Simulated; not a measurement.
# Mn3O8Cd2, a composed functional: a self-consistent calculation at fixed positions

Program: an electronic-structure code (development build), plane waves with its own PAW datasets. The cell is strained, with displaced atoms. It was generated, and needn't be a real material.

## Input

Lengths are in Å, energies in eV and positions fractional. Keys for the starting density, mixing and convergence are left out.

```yaml
crystal:
  lattice:
    - [-0.115284, 5.801298, -0.139277]
    - [5.366998, -3.007894, 0.071933]
    - [1.616628, 0.078785, -4.342421]
  atoms:
    - { symbol: Mn, position: [0.267764, 0.999502, 0.01051] }
    - { symbol: Mn, position: [0.746059, 0.004287, 0.987393] }
    - { symbol: O, position: [0.081277, 0.156037, 0.099762] }
    - { symbol: O, position: [0.919426, 0.839504, 0.899311] }
    - { symbol: Mn, position: [0.992985, 0.00261, 0.491299] }
    - { symbol: O, position: [0.317786, 0.177079, 0.612732] }
    - { symbol: O, position: [0.149872, 0.820039, 0.381152] }
    - { symbol: O, position: [0.680593, 0.822199, 0.393739] }
    - { symbol: O, position: [0.858776, 0.178904, 0.615488] }
    - { symbol: Cd, position: [0.721194, 0.43737, 0.345767] }
    - { symbol: Cd, position: [0.27501, 0.567013, 0.655503] }
    - { symbol: O, position: [0.604975, 0.208872, 0.069746] }
    - { symbol: O, position: [0.387596, 0.785108, 0.926967] }
kpoints:
  mp_grid: { grid: [4, 4, 4], shift: [0.0, 0.0, 0.0] }
magnetization:
  spin_polarized: false
scf:
  occupations: { method: tetrahedron }
  lower_state_search: "off"
hamiltonian:
  pseudopotentials: { kind: paw }
  xc: { exchange: { rpw86: 0.18, rpbe: 0.82 }, correlation: pbe }
basis:
  ecutwfc: 420
```

## Result

- Free energy: -32812.0769 eV per cell, -2524.0059 eV per atom (its zero depends on the PAW datasets)
- Valence electrons: 133
- k-points at the start of the run: 36
- Spin: not polarised

Electrons near each atom are the smooth valence density's integral over a sphere (radii in Å: Mn 1.40, O 0.95, Cd 1.40). The spheres may overlap, only waves up to 11 Å⁻¹ are summed, and the values aren't ionic charges.

| Atom | Electrons |
|---|---|
| Mn 1 | 17.24 |
| Mn 2 | 17.09 |
| O 3 | 5.90 |
| O 4 | 5.84 |
| Mn 5 | 17.43 |
| O 6 | 5.81 |
| O 7 | 5.86 |
| O 8 | 5.85 |
| O 9 | 5.89 |
| Cd 10 | 18.84 |
| Cd 11 | 18.94 |
| O 12 | 5.76 |
| O 13 | 5.75 |

Long-wave Fourier components of the smooth valence density, as its integral over the cell times exp(-iG·r), in electrons:

| h k l | d, Å | Re | Im |
|---|---|---|---|
| 1 -1 0 | 5.129 | 5.49 | 0.60 |
| 0 1 0 | 4.971 | 25.1 | 0.10 |
| 1 0 0 | 4.890 | 8.33 | 0.15 |
| 0 0 1 | 4.339 | -3.95 | -0.21 |
| 0 1 1 | 4.044 | 20.4 | -0.73 |
| 1 0 1 | 3.657 | 11.9 | -0.87 |
| 1 -1 -1 | 3.561 | 15.6 | 0.12 |
| 1 -1 1 | 3.110 | -34.4 | -1.70 |
| 1 0 -1 | 2.947 | -30.6 | -0.41 |
| 1 -2 0 | 2.947 | 28.2 | 1.70 |
| 2 -1 0 | 2.896 | 16.9 | 4.06 |
| 1 -2 -1 | 2.845 | -33.3 | -1.73 |
| 0 1 -1 | 2.817 | 29.2 | 0.15 |
| 1 1 0 | 2.811 | 26.9 | 0.23 |

This state isn't known to be the ground state.
